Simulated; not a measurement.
# Ga4Se4, a composed functional: a self-consistent calculation at fixed positions

Program: an electronic-structure code (development build), plane waves with its own PAW datasets. The cell is a known structure type with other elements put in, then strained and with its atoms displaced. It was generated, and needn't be a real material.

## Input

Lengths are in Å, energies in eV and positions fractional. Keys for the starting density, mixing and convergence are left out.

```yaml
crystal:
  lattice:
    - [1.85604, 3.252325, 0.024503]
    - [-1.849452, 3.248521, 0.053514]
    - [-0.125431, 0.194746, 16.264254]
  atoms:
    - { symbol: Ga, position: [0.395267, 0.279476, 0.171006] }
    - { symbol: Ga, position: [0.689182, 0.659668, 0.67222] }
    - { symbol: Ga, position: [0.378672, 0.297185, 0.33941] }
    - { symbol: Ga, position: [0.68952, 0.622856, 0.82935] }
    - { symbol: Se, position: [0.327144, 0.339447, 0.601069] }
    - { symbol: Se, position: [0.632165, 0.700553, 0.092798] }
    - { symbol: Se, position: [0.328763, 0.371833, 0.898036] }
    - { symbol: Se, position: [0.663671, 0.655552, 0.399306] }
kpoints:
  mp_grid: { grid: [6, 6, 2], shift: [0.5, 0.5, 0.5] }
magnetization:
  spin_polarized: false
scf:
  occupations: { method: fermi_dirac }
  lower_state_search: "off"
hamiltonian:
  pseudopotentials: { kind: paw }
  xc: { exchange: { rpbe: 0.62, slater: 0.38 }, correlation: pbe }
basis:
  ecutwfc: 420
```

## Result

- Free energy: -36683.8637 eV per cell, -4585.4830 eV per atom (its zero depends on the PAW datasets)
- Energy extrapolated to zero smearing: -36683.8634 eV per cell
- Valence electrons: 116
- k-points at the start of the run: 36
- Spin: not polarised

Electrons near each atom are the smooth valence density's integral over a sphere (radii in Å: Ga 1.40, Se 1.40). The spheres may overlap, only waves up to 11 Å⁻¹ are summed, and the values aren't ionic charges.

| Atom | Electrons |
|---|---|
| Ga 1 | 12.03 |
| Ga 2 | 12.14 |
| Ga 3 | 12.23 |
| Ga 4 | 12.19 |
| Se 5 | 15.10 |
| Se 6 | 15.08 |
| Se 7 | 15.14 |
| Se 8 | 15.21 |

Long-wave Fourier components of the smooth valence density, as its integral over the cell times exp(-iG·r), in electrons:

| h k l | d, Å | Re | Im |
|---|---|---|---|
| 0 0 1 | 16.259 | -0.20 | 1.23 |
| 0 0 2 | 8.130 | -6.14 | 1.41 |
| 0 0 3 | 5.420 | 1.70 | -3.05 |
| 0 0 4 | 4.065 | -58.9 | -0.64 |
| 0 0 5 | 3.252 | 2.55 | -1.79 |
| 1 1 0 | 3.250 | -37.5 | 0.92 |
| 1 0 0 | 3.222 | -45.6 | 3.21 |
| 0 1 0 | 3.216 | -40.1 | -1.23 |
| 1 1 1 | 3.201 | 6.94 | -0.33 |
| 1 1 -1 | 3.172 | -2.91 | -0.01 |
| 0 1 1 | 3.170 | -5.67 | -6.66 |
| 1 0 -1 | 3.162 | 1.93 | -7.37 |
| 1 0 1 | 3.160 | -5.19 | 7.36 |
| 0 1 -1 | 3.139 | 6.87 | 11.4 |

This state isn't known to be the ground state.
